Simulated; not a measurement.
# Ni2F4, PBE +U: a self-consistent calculation at fixed positions

Program: an electronic-structure code (development build), plane waves with its own PAW datasets. The cell is a known structure type with other elements put in, then strained and with its atoms displaced. It was generated, and needn't be a real material.

## Input

Lengths are in Å, energies in eV and positions fractional. Keys for the starting density, mixing and convergence are left out.

```yaml
crystal:
  lattice:
    - [4.566372, 0.024433, -0.014681]
    - [0.024433, 4.540354, -0.001435]
    - [-0.010153, -0.000992, 3.151902]
  atoms:
    - { symbol: Ni, position: [0.000423, 0.001182, 0.968193] }
    - { symbol: Ni, position: [0.530843, 0.488697, 0.527664] }
    - { symbol: F, position: [0.282774, 0.29705, 0.024845] }
    - { symbol: F, position: [0.148453, 0.788445, 0.416478] }
    - { symbol: F, position: [0.655828, 0.692656, 0.058943] }
    - { symbol: F, position: [0.814943, 0.189378, 0.431605] }
kpoints:
  mp_grid: { grid: [4, 4, 6], shift: [0.5, 0.0, 0.0] }
magnetization:
  spin_polarized: true
scf:
  occupations: { method: cold, width: 0.0159 }
hamiltonian:
  pseudopotentials: { kind: paw }
  xc: pbe
  hubbard:
    projectors: all-electron-ortho-atomic
    sites: [{ species: Ni, l: d, u_eff: 1.81 }]
basis:
  ecutwfc: 420
```

## Result

- Free energy: -14910.4382 eV per cell, -2485.0730 eV per atom (its zero depends on the PAW datasets)
- Energy extrapolated to zero smearing: -14910.4382 eV per cell
- Valence electrons: 64
- k-points at the start of the run: 48
- Spin: collinear
- Total spin moment of the cell: about 0.0 μB

Electrons near each atom are the smooth valence density's integral over a sphere (radii in Å: Ni 1.38, F 0.96). The spheres may overlap, only waves up to 11 Å⁻¹ are summed, and the values aren't ionic charges. The spin moments are the program's own, from other spheres that don't overlap.

| Atom | Electrons | Spin moment, μB |
|---|---|---|
| Ni 1 | 18.00 | -1.60 |
| Ni 2 | 17.71 | 1.61 |
| F 3 | 6.74 | 0.01 |
| F 4 | 6.76 | -0.06 |
| F 5 | 6.77 | 0.05 |
| F 6 | 6.78 | -0.02 |

Long-wave Fourier components of the smooth valence density, as its integral over the cell times exp(-iG·r), in electrons:

| h k l | d, Å | Re | Im |
|---|---|---|---|
| 1 0 0 | 4.566 | 1.77 | 2.67 |
| 0 1 0 | 4.540 | -0.16 | -1.07 |
| 1 1 0 | 3.237 | 30.2 | -1.70 |
| 1 -1 0 | 3.202 | 30.6 | -2.12 |
| 0 0 1 | 3.152 | 0.76 | -3.00 |
| 1 0 -1 | 2.602 | 16.1 | -3.30 |
| 0 1 -1 | 2.590 | 17.0 | 0.62 |
| 0 1 1 | 2.588 | 20.3 | 0.25 |
| 1 0 1 | 2.586 | 16.5 | -4.87 |
| 2 0 0 | 2.283 | 12.0 | -7.87 |
| 0 2 0 | 2.270 | 8.58 | -0.03 |
| 1 1 -1 | 2.264 | -14.1 | -3.29 |
| 1 1 1 | 2.253 | -13.8 | 0.47 |
| 1 -1 -1 | 2.251 | 13.6 | -0.22 |

This state isn't known to be the ground state.
